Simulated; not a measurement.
# Br6Y2, r2SCAN: a self-consistent calculation at fixed positions

Program: an electronic-structure code (development build), plane waves with its own PAW datasets. The cell is a crystal's, with a point defect. It was generated, and needn't be a real material.

## Input

Lengths are in Å, energies in eV and positions fractional. Keys for the starting density, mixing and convergence are left out.

```yaml
crystal:
  lattice:
    - [6.760704, 0.100106, -0.184201]
    - [-3.293658, 6.166037, -0.04453]
    - [-3.522703, 1.875303, 6.520383]
  atoms:
    - { symbol: Br, position: [0.066783, 0.586035, 0.254838] }
    - { symbol: "Y", position: [0.417572, 0.247848, 0.250058] }
    - { symbol: Br, position: [0.754402, 0.922993, 0.252843] }
    - { symbol: Br, position: [0.933573, 0.417395, 0.757163] }
    - { symbol: Br, position: [0.584743, 0.748255, 0.760724] }
    - { symbol: Br, position: [0.239851, 0.076734, 0.748414] }
    - { symbol: "Y", position: [0.166859, 0.830934, 0.497852] }
    - { symbol: Br, position: [0.831287, 0.164028, 0.4994] }
kpoints:
  mp_grid: { grid: [3, 3, 3], shift: [0.5, 0.5, 0.0] }
magnetization:
  spin_polarized: false
scf:
  occupations: { method: fermi_dirac }
  lower_state_search: "off"
hamiltonian:
  pseudopotentials: { kind: paw }
  xc: r2scan
basis:
  ecutwfc: 500
```

## Result

- Free energy: -24482.7888 eV per cell, -3060.3486 eV per atom (its zero depends on the PAW datasets)
- Energy extrapolated to zero smearing: -24482.6761 eV per cell
- Valence electrons: 64
- k-points at the start of the run: 14
- Spin: not polarised

Electrons near each atom are the smooth valence density's integral over a sphere (radii in Å: Br 1.40, Y 1.40). The spheres may overlap, only waves up to 11 Å⁻¹ are summed, and the values aren't ionic charges.

| Atom | Electrons |
|---|---|
| Br 1 | 6.09 |
| Y 2 | 8.68 |
| Br 3 | 6.09 |
| Br 4 | 6.03 |
| Br 5 | 6.10 |
| Br 6 | 6.12 |
| Y 7 | 8.89 |
| Br 8 | 6.17 |

Long-wave Fourier components of the smooth valence density, as the integral over the cell of the density times exp(-iG·r), in electrons:

| h k l | d, Å | Re | Im |
|---|---|---|---|
| 0 0 1 | 6.462 | -14.3 | -2.75 |
| 0 1 0 | 5.990 | 7.41 | 0.29 |
| 1 -1 -1 | 5.654 | 10.8 | 3.58 |
| 1 0 0 | 5.625 | 5.48 | -3.64 |
| 1 0 -1 | 5.264 | -6.43 | 0.56 |
| 0 1 1 | 5.128 | -9.54 | -2.66 |
| 1 -1 0 | 4.963 | -5.44 | -4.67 |
| 0 1 -1 | 3.904 | -3.04 | -1.72 |
| 1 -1 -2 | 3.784 | -6.11 | 0.77 |
| 1 0 1 | 3.651 | -5.43 | 4.34 |
| 1 1 0 | 3.572 | -2.56 | 2.19 |
| 1 -2 -1 | 3.487 | -3.15 | 1.62 |
| 2 -1 -1 | 3.376 | -1.54 | -2.20 |
| 1 0 -2 | 3.362 | 6.33 | -1.03 |

This state isn't known to be the ground state.
